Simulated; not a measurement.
# ZrO, PBE: a self-consistent calculation at fixed positions

Program: an electronic-structure code (development build), plane waves with its own PAW datasets. The cell is a known structure type with other elements put in, then strained and with its atoms displaced. It was generated, and needn't be a real material.

## Input

Lengths are in Å, energies in eV and positions fractional. Keys for the starting density, mixing and convergence are left out.

```yaml
crystal:
  lattice:
    - [-0.048046, 2.176876, 2.228948]
    - [2.185772, -0.018319, 2.199221]
    - [2.217382, 2.178759, -0.049929]
  atoms:
    - { symbol: Zr, position: [0.92597, 0.007787, 0.083266] }
    - { symbol: O, position: [0.536005, 0.457552, 0.468834] }
kpoints:
  mp_grid: { grid: [7, 7, 7], shift: [0.0, 0.0, 0.5] }
magnetization:
  spin_polarized: false
scf:
  occupations: { method: fermi_dirac }
  lower_state_search: "off"
hamiltonian:
  pseudopotentials: { kind: paw }
  xc: pbe
basis:
  ecutwfc: 420
```

## Result

- Free energy: -4752.0855 eV per cell, -2376.0428 eV per atom (its zero depends on the PAW datasets)
- Energy extrapolated to zero smearing: -4752.0695 eV per cell
- Valence electrons: 18
- k-points at the start of the run: 172
- Spin: not polarised

Electrons near each atom are the smooth valence density's integral over a sphere (radii in Å: Zr 1.40, O 0.95). The spheres may overlap, only waves up to 11 Å⁻¹ are summed, and the values aren't ionic charges.

| Atom | Electrons |
|---|---|
| Zr 1 | 10.94 |
| O 2 | 5.92 |

Long-wave Fourier components of the smooth valence density, as its integral over the cell times exp(-iG·r), in electrons:

| h k l | d, Å | Re | Im |
|---|---|---|---|
| 0 0 1 | 2.591 | 0.41 | -3.31 |
| 1 0 0 | 2.588 | 0.56 | 3.16 |
| 0 1 0 | 2.544 | 1.06 | -1.29 |
| 1 1 1 | 2.515 | 0.95 | -1.43 |
| 1 1 0 | 2.238 | 7.06 | 1.73 |
| 0 1 1 | 2.224 | 6.37 | -0.57 |
| 1 0 1 | 2.187 | 7.12 | -0.32 |
| 1 0 -1 | 1.607 | 2.96 | 0.55 |
| 0 1 -1 | 1.571 | 3.57 | 0.90 |
| 1 -1 0 | 1.565 | 3.20 | -0.21 |
| 2 1 1 | 1.557 | 3.55 | 0.58 |
| 1 1 2 | 1.554 | 3.09 | -0.04 |
| 1 2 1 | 1.550 | 3.27 | 0.75 |
| 1 1 -1 | 1.362 | -0.89 | 0.94 |

This state isn't known to be the ground state.
